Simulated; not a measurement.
# Re4Si4Nb4, LDA with spin-orbit coupling: a self-consistent calculation at fixed positions

Program: an electronic-structure code (development build), plane waves with its own PAW datasets. The cell is a known structure type with other elements put in, then strained and with its atoms displaced. It was generated, and needn't be a real material.

## Input

Lengths are in Å, energies in eV and positions fractional. Keys for the starting density, mixing and convergence are left out.

```yaml
crystal:
  lattice:
    - [6.51664, -0.025359, -0.092642]
    - [-0.014887, 3.802326, -0.028006]
    - [-0.10582, -0.054494, 7.498831]
  atoms:
    - { symbol: Re, position: [0.152418, 0.251578, 0.557729] }
    - { symbol: Re, position: [0.361108, 0.753849, 0.062023] }
    - { symbol: Re, position: [0.641843, 0.252415, 0.936482] }
    - { symbol: Re, position: [0.848929, 0.746019, 0.442493] }
    - { symbol: Si, position: [0.771111, 0.261579, 0.629481] }
    - { symbol: Si, position: [0.724181, 0.749181, 0.140513] }
    - { symbol: Si, position: [0.270769, 0.245618, 0.874261] }
    - { symbol: Si, position: [0.232153, 0.744966, 0.377847] }
    - { symbol: Nb, position: [0.02386, 0.253304, 0.174542] }
    - { symbol: Nb, position: [0.470366, 0.75508, 0.674381] }
    - { symbol: Nb, position: [0.517988, 0.246681, 0.32458] }
    - { symbol: Nb, position: [0.974217, 0.754947, 0.827455] }
kpoints:
  mp_grid: { grid: [3, 5, 3], shift: [0.0, 0.0, 0.0] }
magnetization:
  noncollinear: true
  spin_orbit: true
scf:
  occupations: { method: gaussian, width: 0.0294 }
hamiltonian:
  pseudopotentials: { kind: paw_fr }
  xc: lda
basis:
  ecutwfc: 420
```

## Result

- Free energy: -62747.2487 eV per cell, -5228.9374 eV per atom (its zero depends on the PAW datasets)
- Energy extrapolated to zero smearing: -62747.2466 eV per cell
- Valence electrons: 128
- k-points at the start of the run: 23
- Spin: spinor wavefunctions, with every site's spin moment under 0.01 μB

Electrons near each atom are the smooth valence density's integral over a sphere (radii in Å: Re 1.40, Si 1.40, Nb 1.40). The spheres may overlap, only waves up to 11 Å⁻¹ are summed, and the values aren't ionic charges.

| Atom | Electrons |
|---|---|
| Re 1 | 13.97 |
| Re 2 | 13.99 |
| Re 3 | 13.93 |
| Re 4 | 13.97 |
| Si 5 | 4.12 |
| Si 6 | 4.18 |
| Si 7 | 4.17 |
| Si 8 | 4.17 |
| Nb 9 | 11.30 |
| Nb 10 | 11.36 |
| Nb 11 | 11.37 |
| Nb 12 | 11.31 |

Long-wave Fourier components of the smooth valence density, as its integral over the cell times exp(-iG·r), in electrons:

| h k l | d, Å | Re | Im |
|---|---|---|---|
| 0 0 1 | 7.496 | -0.38 | -0.07 |
| 1 0 0 | 6.514 | -1.64 | -0.61 |
| 1 0 -1 | 4.988 | -9.56 | 0.29 |
| 1 0 1 | 4.849 | -9.72 | 0.62 |
| 0 1 0 | 3.802 | 0.11 | 0.01 |
| 0 0 2 | 3.748 | 9.57 | 0.22 |
| 0 1 -1 | 3.411 | 9.60 | -0.43 |
| 0 1 1 | 3.371 | -8.79 | 0.24 |
| 1 -1 0 | 3.295 | 0.30 | -0.39 |
| 1 0 -2 | 3.289 | 17.9 | -0.32 |
| 1 1 0 | 3.272 | -1.46 | -0.55 |
| 2 0 0 | 3.257 | 13.3 | 1.31 |
| 1 0 2 | 3.209 | -17.6 | -0.02 |
| 1 1 -1 | 3.029 | 20.6 | -1.12 |

This state isn't known to be the ground state.
